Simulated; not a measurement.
# SHO4, r2SCAN: a self-consistent calculation at fixed positions

Program: an electronic-structure code (development build), plane waves with its own PAW datasets. The cell is a known structure type with other elements put in, then strained and with its atoms displaced. It was generated, and needn't be a real material.

## Input

Lengths are in Å, energies in eV and positions fractional. Keys for the starting density, mixing and convergence are left out.

```yaml
crystal:
  lattice:
    - [-0.005603, 4.475699, 0.005545]
    - [4.481618, -0.005603, -0.002089]
    - [2.239613, 2.230787, -3.439733]
  atoms:
    - { symbol: S, position: [0.995651, 0.011403, 0.023918] }
    - { symbol: H, position: [0.741573, 0.24699, 0.508025] }
    - { symbol: O, position: [0.37134, 0.978325, 0.75802] }
    - { symbol: O, position: [0.970113, 0.098427, 0.284324] }
    - { symbol: O, position: [0.914477, 0.283306, 0.738908] }
    - { symbol: O, position: [0.737627, 0.607823, 0.262364] }
kpoints:
  mp_grid: { grid: [5, 5, 5], shift: [0.5, 0.0, 0.0] }
magnetization:
  spin_polarized: false
scf:
  occupations: { method: methfessel_paxton, width: 0.1129 }
  lower_state_search: "off"
hamiltonian:
  pseudopotentials: { kind: paw }
  xc: r2scan
basis:
  ecutwfc: 500
```

## Result

- Free energy: -3188.4188 eV per cell, -531.4031 eV per atom (its zero depends on the PAW datasets)
- Energy extrapolated to zero smearing: -3188.4158 eV per cell
- Valence electrons: 31
- k-points at the start of the run: 63
- Spin: not polarised

Electrons near each atom are the smooth valence density's integral over a sphere (radii in Å: S 1.32, H 0.66, O 0.95). The spheres may overlap, only waves up to 11 Å⁻¹ are summed, and the values aren't ionic charges.

| Atom | Electrons |
|---|---|
| S 1 | 9.10 |
| H 2 | 0.45 |
| O 3 | 5.68 |
| O 4 | 6.02 |
| O 5 | 5.80 |
| O 6 | 5.66 |

Long-wave Fourier components of the smooth valence density, as its integral over the cell times exp(-iG·r), in electrons:

| h k l | d, Å | Re | Im |
|---|---|---|---|
| 0 1 1 | 3.757 | 7.12 | 4.34 |
| 1 0 0 | 3.756 | 8.34 | 5.41 |
| 0 1 0 | 3.754 | 7.05 | -4.69 |
| 1 0 1 | 3.748 | 8.32 | -5.32 |
| 0 0 1 | 3.442 | 0.76 | -0.28 |
| 1 -1 0 | 3.171 | 1.61 | 0.75 |
| 1 1 1 | 3.163 | 3.37 | -2.39 |
| 1 -1 -1 | 2.335 | 1.24 | 9.93 |
| 1 1 0 | 2.330 | 1.93 | -10.9 |
| 1 -1 1 | 2.329 | 0.42 | -10.9 |
| 1 1 2 | 2.328 | 2.27 | 10.7 |
| 0 2 1 | 2.241 | -7.38 | -1.17 |
| 2 0 1 | 2.238 | -4.76 | 1.32 |
| 1 0 -1 | 2.044 | -4.35 | 1.64 |

This state isn't known to be the ground state.
